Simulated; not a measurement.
# Pd4ScGa2, a composed functional: a self-consistent calculation at fixed positions

Program: an electronic-structure code (development build), plane waves with its own PAW datasets. The cell is a crystal's, with a point defect. It was generated, and needn't be a real material.

## Input

Lengths are in Å, energies in eV and positions fractional. Keys for the starting density, mixing and convergence are left out.

```yaml
crystal:
  lattice:
    - [-3.260721, 0.078117, 3.253436]
    - [3.153179, 0.058821, 3.145894]
    - [-0.019296, 6.57044, 0.136938]
  atoms:
    - { symbol: Pd, position: [0.977574, 0.490341, 0.261977] }
    - { symbol: Pd, position: [0.475058, 0.982022, 0.74821] }
    - { symbol: Pd, position: [0.008931, 0.488334, 0.746199] }
    - { symbol: Pd, position: [0.526111, 0.971443, 0.286622] }
    - { symbol: Sc, position: [0.521993, 0.545112, 0.998526] }
    - { symbol: Ga, position: [0.984087, 0.034963, 0.997326] }
    - { symbol: Ga, position: [0.449289, 0.49446, 0.471067] }
kpoints:
  mp_grid: { grid: [4, 4, 3], shift: [0.5, 0.5, 0.5] }
magnetization:
  spin_polarized: false
scf:
  occupations: { method: methfessel_paxton, width: 0.0314 }
  lower_state_search: "off"
hamiltonian:
  pseudopotentials: { kind: paw }
  xc: { exchange: r2scan, correlation: pbe }
basis:
  ecutwfc: 500
```

## Result

- Free energy: -37663.8250 eV per cell, -5380.5464 eV per atom (its zero depends on the PAW datasets)
- Energy extrapolated to zero smearing: -37663.8248 eV per cell
- Valence electrons: 109
- k-points at the start of the run: 24
- Spin: not polarised

Electrons near each atom are the smooth valence density's integral over a sphere (radii in Å: Pd 1.40, Sc 1.40, Ga 1.40). The spheres may overlap, only waves up to 11 Å⁻¹ are summed, and the values aren't ionic charges.

| Atom | Electrons |
|---|---|
| Pd 1 | 17.22 |
| Pd 2 | 17.17 |
| Pd 3 | 17.20 |
| Pd 4 | 17.25 |
| Sc 5 | 9.53 |
| Ga 6 | 11.91 |
| Ga 7 | 12.03 |

Long-wave Fourier components of the smooth valence density, as its integral over the cell times exp(-iG·r), in electrons:

| h k l | d, Å | Re | Im |
|---|---|---|---|
| 0 0 1 | 6.566 | 4.14 | -1.38 |
| 1 0 0 | 4.604 | -7.41 | 0.20 |
| 0 1 0 | 4.453 | -8.26 | 1.91 |
| 1 0 1 | 3.831 | 20.5 | 6.21 |
| 0 1 1 | 3.731 | 11.7 | 2.11 |
| 1 0 -1 | 3.711 | 7.61 | 2.89 |
| 0 1 -1 | 3.642 | 9.71 | -2.63 |
| 0 0 2 | 3.283 | -23.4 | 10.4 |
| 1 -1 0 | 3.206 | -23.7 | 10.8 |
| 1 1 0 | 3.196 | -24.1 | -6.76 |
| 1 1 1 | 2.923 | 11.2 | -7.84 |
| 1 -1 1 | 2.886 | 11.7 | -1.86 |
| 1 -1 -1 | 2.875 | 7.28 | 2.64 |
| 1 1 -1 | 2.827 | 8.23 | -4.80 |

This state isn't known to be the ground state.
